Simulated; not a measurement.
# H2K4F8, r2SCAN: a self-consistent calculation at fixed positions

Program: an electronic-structure code (development build), plane waves with its own PAW datasets. The cell is a known structure type with other elements put in, at an estimated volume. It was generated, and needn't be a real material.

## Input

Lengths are in Å, energies in eV and positions fractional. Keys for the starting density, mixing and convergence are left out.

```yaml
crystal:
  lattice:
    - [5.96275, 0.0, 0.0]
    - [2.981375, -6.091997, 0.0]
    - [0.0, 0.0, -6.207741]
  atoms:
    - { symbol: H, position: [0.5, 0.0, 0.5] }
    - { symbol: H, position: [0.0, 0.0, 0.0] }
    - { symbol: K, position: [0.14307, 0.71386, 0.481] }
    - { symbol: K, position: [0.35693, 0.28614, 0.981] }
    - { symbol: K, position: [0.85693, 0.28614, 0.519] }
    - { symbol: K, position: [0.64307, 0.71386, 0.019] }
    - { symbol: F, position: [0.6611, 0.6778, 0.4301] }
    - { symbol: F, position: [0.8389, 0.3222, 0.9301] }
    - { symbol: F, position: [0.3389, 0.3222, 0.5699] }
    - { symbol: F, position: [0.1611, 0.6778, 0.0699] }
    - { symbol: F, position: [0.2782, 0.9436, 0.75] }
    - { symbol: F, position: [0.2218, 0.0564, 0.25] }
    - { symbol: F, position: [0.7218, 0.0564, 0.25] }
    - { symbol: F, position: [0.7782, 0.9436, 0.75] }
kpoints:
  mp_grid: { grid: [4, 3, 3], shift: [0.0, 0.5, 0.0] }
magnetization:
  spin_polarized: false
scf:
  occupations: { method: methfessel_paxton, width: 0.0106 }
  lower_state_search: "off"
hamiltonian:
  pseudopotentials: { kind: paw }
  xc: r2scan
basis:
  ecutwfc: 500
```

## Result

- Free energy: -12677.7414 eV per cell, -905.5530 eV per atom (its zero depends on the PAW datasets)
- Energy extrapolated to zero smearing: -12677.7410 eV per cell
- Valence electrons: 94
- k-points at the start of the run: 14
- Spin: not polarised

Electrons near each atom are the smooth valence density's integral over a sphere (radii in Å: H 0.66, K 1.40, F 0.96). The spheres may overlap, only waves up to 11 Å⁻¹ are summed, and the values aren't ionic charges.

| Atom | Electrons |
|---|---|
| H 1 | 0.22 |
| H 2 | 0.22 |
| K 3 | 7.86 |
| K 4 | 7.86 |
| K 5 | 7.86 |
| K 6 | 7.86 |
| F 7 | 6.59 |
| F 8 | 6.59 |
| F 9 | 6.59 |
| F 10 | 6.59 |
| F 11 | 6.55 |
| F 12 | 6.55 |
| F 13 | 6.55 |
| F 14 | 6.55 |

Long-wave Fourier components of the smooth valence density, as its integral over the cell times exp(-iG·r), in electrons:

| h k l | d, Å | Re | Im |
|---|---|---|---|
| 0 1 0 | 6.092 | 8.10 | 0.00 |
| 0 1 1 | 4.348 | 3.99 | 0.00 |
| 0 1 -1 | 4.348 | -3.99 | 0.00 |
| 1 0 1 | 4.055 | -2.64 | 0.00 |
| 1 0 -1 | 4.055 | -2.64 | 0.00 |
| 1 1 1 | 4.055 | -2.65 | 0.00 |
| 1 1 -1 | 4.055 | -2.65 | 0.00 |
| 0 0 2 | 3.104 | 13.1 | 0.00 |
| 0 2 0 | 3.046 | -14.9 | 0.00 |
| 2 1 0 | 2.981 | 20.9 | 0.00 |
| 1 2 1 | 2.953 | -1.12 | 0.00 |
| 1 2 -1 | 2.953 | -1.12 | 0.00 |
| 1 -1 1 | 2.953 | -1.12 | 0.00 |
| 1 -1 -1 | 2.953 | -1.12 | 0.00 |

This state isn't known to be the ground state.
